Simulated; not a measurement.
# Cs2Cr2F6, a composed functional: a self-consistent calculation at fixed positions

Program: an electronic-structure code (development build), plane waves with its own PAW datasets. The cell is a known structure type with other elements put in, then strained and with its atoms displaced. It was generated, and needn't be a real material.

## Input

Lengths are in Å, energies in eV and positions fractional. Keys for the starting density, mixing and convergence are left out.

```yaml
crystal:
  lattice:
    - [3.177614, 5.513708, 0.035447]
    - [-3.159488, 5.503243, 0.024676]
    - [0.009239, 0.029775, 5.497235]
  atoms:
    - { symbol: Cs, position: [0.332189, 0.345962, 0.703016] }
    - { symbol: Cs, position: [0.650094, 0.667246, 0.249814] }
    - { symbol: Cr, position: [0.008771, 0.004541, 0.958325] }
    - { symbol: Cr, position: [0.985526, 0.018738, 0.541248] }
    - { symbol: F, position: [0.154295, 0.650395, 0.259173] }
    - { symbol: F, position: [0.331437, 0.868845, 0.7477] }
    - { symbol: F, position: [0.147702, 0.229608, 0.311542] }
    - { symbol: F, position: [0.865054, 0.24003, 0.791405] }
    - { symbol: F, position: [0.707466, 0.140029, 0.233425] }
    - { symbol: F, position: [0.858122, 0.910237, 0.780958] }
kpoints:
  mp_grid: { grid: [3, 4, 4], shift: [0.0, 0.5, 0.5] }
magnetization:
  spin_polarized: false
scf:
  occupations: { method: fermi_dirac }
  lower_state_search: "off"
hamiltonian:
  pseudopotentials: { kind: paw }
  xc: { exchange: r2scan, correlation: pbesol }
basis:
  ecutwfc: 500
```

## Result

- Free energy: -23034.0264 eV per cell, -2303.4026 eV per atom (its zero depends on the PAW datasets)
- Energy extrapolated to zero smearing: -23033.8829 eV per cell
- Valence electrons: 88
- k-points at the start of the run: 24
- Spin: not polarised

Electrons near each atom are the smooth valence density's integral over a sphere (radii in Å: Cs 1.40, Cr 1.40, F 0.96). The spheres may overlap, only waves up to 11 Å⁻¹ are summed, and the values aren't ionic charges.

| Atom | Electrons |
|---|---|
| Cs 1 | 6.70 |
| Cs 2 | 6.68 |
| Cr 3 | 15.32 |
| Cr 4 | 13.79 |
| F 5 | 6.68 |
| F 6 | 6.72 |
| F 7 | 6.69 |
| F 8 | 7.02 |
| F 9 | 6.70 |
| F 10 | 6.93 |

Long-wave Fourier components of the smooth valence density, as its integral over the cell times exp(-iG·r), in electrons:

| h k l | d, Å | Re | Im |
|---|---|---|---|
| 1 1 0 | 5.508 | 28.0 | 1.95 |
| 1 0 0 | 5.501 | 28.5 | -0.25 |
| 0 0 1 | 5.497 | -1.21 | 5.79 |
| 0 1 0 | 5.485 | 29.0 | -6.01 |
| 1 1 1 | 3.912 | 6.42 | 11.8 |
| 1 0 1 | 3.905 | 0.54 | 10.0 |
| 0 1 1 | 3.888 | 2.69 | 16.6 |
| 0 1 -1 | 3.878 | 1.53 | -11.5 |
| 1 0 -1 | 3.872 | 0.77 | -0.78 |
| 1 1 -1 | 3.870 | 1.04 | -10.9 |
| 2 1 0 | 3.182 | 16.5 | 10.3 |
| 1 2 0 | 3.173 | 21.0 | -2.21 |
| 1 -1 0 | 3.168 | 15.6 | 12.2 |
| 2 1 1 | 2.767 | 0.17 | 4.61 |

This state isn't known to be the ground state.
